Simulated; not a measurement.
# Si4Cu4Tb3, PBE: a self-consistent calculation at fixed positions

Program: an electronic-structure code (development build), plane waves with its own PAW datasets. The cell is strained, with displaced atoms. It was generated, and needn't be a real material.

## Input

Lengths are in Å, energies in eV and positions fractional. Keys for the starting density, mixing and convergence are left out.

```yaml
crystal:
  lattice:
    - [-0.045465, -0.002024, 4.022001]
    - [0.017832, -6.173915, 0.003205]
    - [6.583097, 3.069274, -2.088065]
  atoms:
    - { symbol: Si, position: [0.216294, 0.713321, 0.423734] }
    - { symbol: Si, position: [0.77535, 0.279758, 0.574683] }
    - { symbol: Cu, position: [0.33058, 0.144564, 0.654763] }
    - { symbol: Cu, position: [0.675455, 0.851501, 0.343189] }
    - { symbol: Cu, position: [0.321938, 0.513257, 0.662532] }
    - { symbol: Cu, position: [0.676668, 0.488453, 0.338575] }
    - { symbol: Si, position: [0.50069, 0.839356, 0.002285] }
    - { symbol: Si, position: [0.49918, 0.15938, 0.994007] }
    - { symbol: Tb, position: [0.111249, 0.117821, 0.244356] }
    - { symbol: Tb, position: [0.883311, 0.883202, 0.757799] }
    - { symbol: Tb, position: [0.98863, 0.495263, 0.999411] }
kpoints:
  mp_grid: { grid: [5, 3, 3], shift: [0.0, 0.0, 0.0] }
magnetization:
  spin_polarized: false
scf:
  occupations: { method: gaussian, width: 0.0775 }
  lower_state_search: "off"
hamiltonian:
  pseudopotentials: { kind: paw }
  xc: pbe
basis:
  ecutwfc: 420
```

## Result

- Free energy: -58862.3440 eV per cell, -5351.1222 eV per atom (its zero depends on the PAW datasets)
- Energy extrapolated to zero smearing: -58862.1974 eV per cell
- Valence electrons: 149
- k-points at the start of the run: 23
- Spin: not polarised

Electrons near each atom are the smooth valence density's integral over a sphere (radii in Å: Si 1.40, Cu 1.40, Tb 1.40). The spheres may overlap, only waves up to 11 Å⁻¹ are summed, and the values aren't ionic charges.

| Atom | Electrons |
|---|---|
| Si 1 | 3.73 |
| Si 2 | 3.73 |
| Cu 3 | 19.11 |
| Cu 4 | 19.11 |
| Cu 5 | 19.01 |
| Cu 6 | 19.03 |
| Si 7 | 4.07 |
| Si 8 | 4.09 |
| Tb 9 | 17.16 |
| Tb 10 | 17.18 |
| Tb 11 | 17.09 |

Long-wave Fourier components of the smooth valence density, as its integral over the cell times exp(-iG·r), in electrons:

| h k l | d, Å | Re | Im |
|---|---|---|---|
| 0 0 1 | 6.568 | -19.6 | 0.04 |
| 0 1 0 | 5.600 | -3.93 | -0.12 |
| 0 1 -1 | 5.575 | -6.18 | -0.64 |
| 1 0 -1 | 3.870 | -2.24 | 1.72 |
| 1 0 0 | 3.821 | 2.22 | 1.59 |
| 0 1 1 | 3.581 | -1.53 | -0.12 |
| 0 1 -2 | 3.562 | 0.61 | -0.48 |
| 1 1 -1 | 3.371 | 35.0 | -0.97 |
| 1 -1 0 | 3.368 | 32.2 | -0.31 |
| 0 0 2 | 3.284 | -32.9 | 0.47 |
| 0 2 -1 | 3.087 | -1.31 | 0.57 |
| 1 -1 -1 | 3.024 | -21.9 | 0.92 |
| 1 1 -2 | 3.019 | -25.6 | -1.49 |
| 1 0 -2 | 2.996 | 49.7 | -0.31 |

This state isn't known to be the ground state.
